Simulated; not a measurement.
# K2O6Pt2, r2SCAN: a self-consistent calculation at fixed positions

Program: an electronic-structure code (development build), plane waves with its own PAW datasets. The cell is a known structure type with other elements put in, at an estimated volume. It was generated, and needn't be a real material.

## Input

Lengths are in Å, energies in eV and positions fractional. Keys for the starting density, mixing and convergence are left out.

```yaml
crystal:
  lattice:
    - [2.915191, 2.912281, 4.114003]
    - [2.915191, -2.912281, 4.114003]
    - [2.956833, 2.912281, -4.114003]
  atoms:
    - { symbol: K, position: [0.2506, 0.5085, 0.2579] }
    - { symbol: K, position: [0.7494, 0.4915, 0.7421] }
    - { symbol: O, position: [0.2602, 0.0698, 0.8096] }
    - { symbol: O, position: [0.7398, 0.9302, 0.1904] }
    - { symbol: Pt, position: [0.0, 0.0, 0.0] }
    - { symbol: O, position: [0.2165, 0.0063, 0.298] }
    - { symbol: O, position: [0.2917, 0.4855, 0.702] }
    - { symbol: O, position: [0.7835, 0.9937, 0.702] }
    - { symbol: O, position: [0.7083, 0.5145, 0.298] }
    - { symbol: Pt, position: [0.5, 0.0, 0.5] }
kpoints:
  mp_grid: { grid: [4, 4, 4], shift: [0.0, 0.0, 0.0] }
magnetization:
  spin_polarized: false
scf:
  occupations: { method: fermi_dirac, width: 0.04 }
  lower_state_search: "off"
hamiltonian:
  pseudopotentials: { kind: paw }
  xc: r2scan
basis:
  ecutwfc: 500
```

## Result

- Free energy: -31560.3694 eV per cell, -3156.0369 eV per atom (its zero depends on the PAW datasets)
- Energy extrapolated to zero smearing: -31560.3369 eV per cell
- Valence electrons: 90
- k-points at the start of the run: 24
- Spin: not polarised

Electrons near each atom are the smooth valence density's integral over a sphere (radii in Å: K 1.40, O 0.95, Pt 1.40). The spheres may overlap, only waves up to 11 Å⁻¹ are summed, and the values aren't ionic charges.

| Atom | Electrons |
|---|---|
| K 1 | 7.90 |
| K 2 | 7.90 |
| O 3 | 5.55 |
| O 4 | 5.55 |
| Pt 5 | 16.63 |
| O 6 | 5.56 |
| O 7 | 5.56 |
| O 8 | 5.56 |
| O 9 | 5.56 |
| Pt 10 | 17.16 |

Long-wave Fourier components of the smooth valence density, as its integral over the cell times exp(-iG·r), in electrons:

| h k l | d, Å | Re | Im |
|---|---|---|---|
| 0 0 1 | 4.791 | -3.10 | 0.00 |
| 1 1 0 | 4.768 | -0.67 | 0.00 |
| 0 1 -1 | 4.754 | -1.21 | 0.00 |
| 1 0 0 | 4.754 | -1.21 | 0.00 |
| 0 1 0 | 4.135 | 23.0 | 0.00 |
| 1 0 1 | 4.135 | 23.0 | 0.00 |
| 1 1 -1 | 4.114 | 21.7 | 0.00 |
| 1 1 1 | 2.936 | 18.7 | 0.00 |
| 0 1 -2 | 2.922 | 22.4 | 0.00 |
| 1 0 -1 | 2.922 | 22.4 | 0.00 |
| 1 -1 1 | 2.912 | 21.7 | 0.00 |
| 1 2 -1 | 2.911 | 22.8 | 0.00 |
| 2 1 0 | 2.911 | 22.8 | 0.00 |
| 0 1 1 | 2.501 | 6.93 | 0.00 |

This state isn't known to be the ground state.
